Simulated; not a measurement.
# Yb2Sb2, HSE06: a self-consistent calculation at fixed positions

Program: an electronic-structure code (development build), plane waves with its own PAW datasets. The cell is strained, with displaced atoms. It was generated, and needn't be a real material.

## Input

Lengths are in Å, energies in eV and positions fractional. Keys for the starting density, mixing and convergence are left out.

```yaml
crystal:
  lattice:
    - [-2.890966, -0.00291, 2.891379]
    - [2.888461, -0.001392, 2.888874]
    - [0.001518, 5.776473, -0.004302]
  atoms:
    - { symbol: Yb, position: [0.016308, 0.972027, 0.007256] }
    - { symbol: Yb, position: [0.521877, 0.487288, 0.51832] }
    - { symbol: Sb, position: [0.004819, 0.009964, 0.513575] }
    - { symbol: Sb, position: [0.491566, 0.471176, 0.996079] }
kpoints:
  mp_grid: { grid: [3, 3, 2], shift: [0, 0, 0] }
magnetization:
  spin_polarized: false
scf:
  occupations: { method: cold, width: 0.0781 }
hamiltonian:
  pseudopotentials: { kind: paw }
  xc: hse06
basis:
  ecutwfc: 420
```

## Result

The hybrid ran on the mesh above. Its free energy and density were then corrected to a 5×5×3 mesh, by adding the change that a PBE run showed between the two meshes.

- Free energy: -40566.6815 eV per cell, -10141.6704 eV per atom (its zero depends on the PAW datasets)
- Valence electrons: 78
- k-points at the start of the run: 10
- Spin: not polarised

Electrons near each atom are the smooth valence density's integral over a sphere (radii in Å: Yb 1.40, Sb 1.40). The spheres may overlap, only waves up to 11 Å⁻¹ are summed, and the values aren't ionic charges.

| Atom | Electrons |
|---|---|
| Yb 1 | 22.30 |
| Yb 2 | 22.31 |
| Sb 3 | 13.42 |
| Sb 4 | 13.42 |

Long-wave Fourier components of the smooth valence density, as its integral over the cell times exp(-iG·r), in electrons:

| h k l | d, Å | Re | Im |
|---|---|---|---|
| 0 0 1 | 5.777 | 0.16 | 2.89 |
| 1 0 0 | 4.089 | 0.09 | -0.26 |
| 0 1 0 | 4.085 | -0.07 | -0.88 |
| 1 0 -1 | 3.340 | 15.6 | -2.20 |
| 0 1 -1 | 3.337 | 14.9 | 5.51 |
| 1 0 1 | 3.335 | 14.9 | -6.60 |
| 0 1 1 | 3.334 | 15.7 | 1.10 |
| 1 1 0 | 2.890 | 49.1 | 1.45 |
| 1 -1 0 | 2.890 | 48.4 | -8.73 |
| 0 0 2 | 2.888 | 48.9 | -6.17 |
| 1 1 -1 | 2.586 | -0.25 | 2.57 |
| 1 -1 -1 | 2.585 | -0.36 | -4.03 |
| 1 -1 1 | 2.584 | 0.02 | -0.25 |
| 1 1 1 | 2.583 | 0.08 | 6.35 |

This state isn't known to be the ground state.
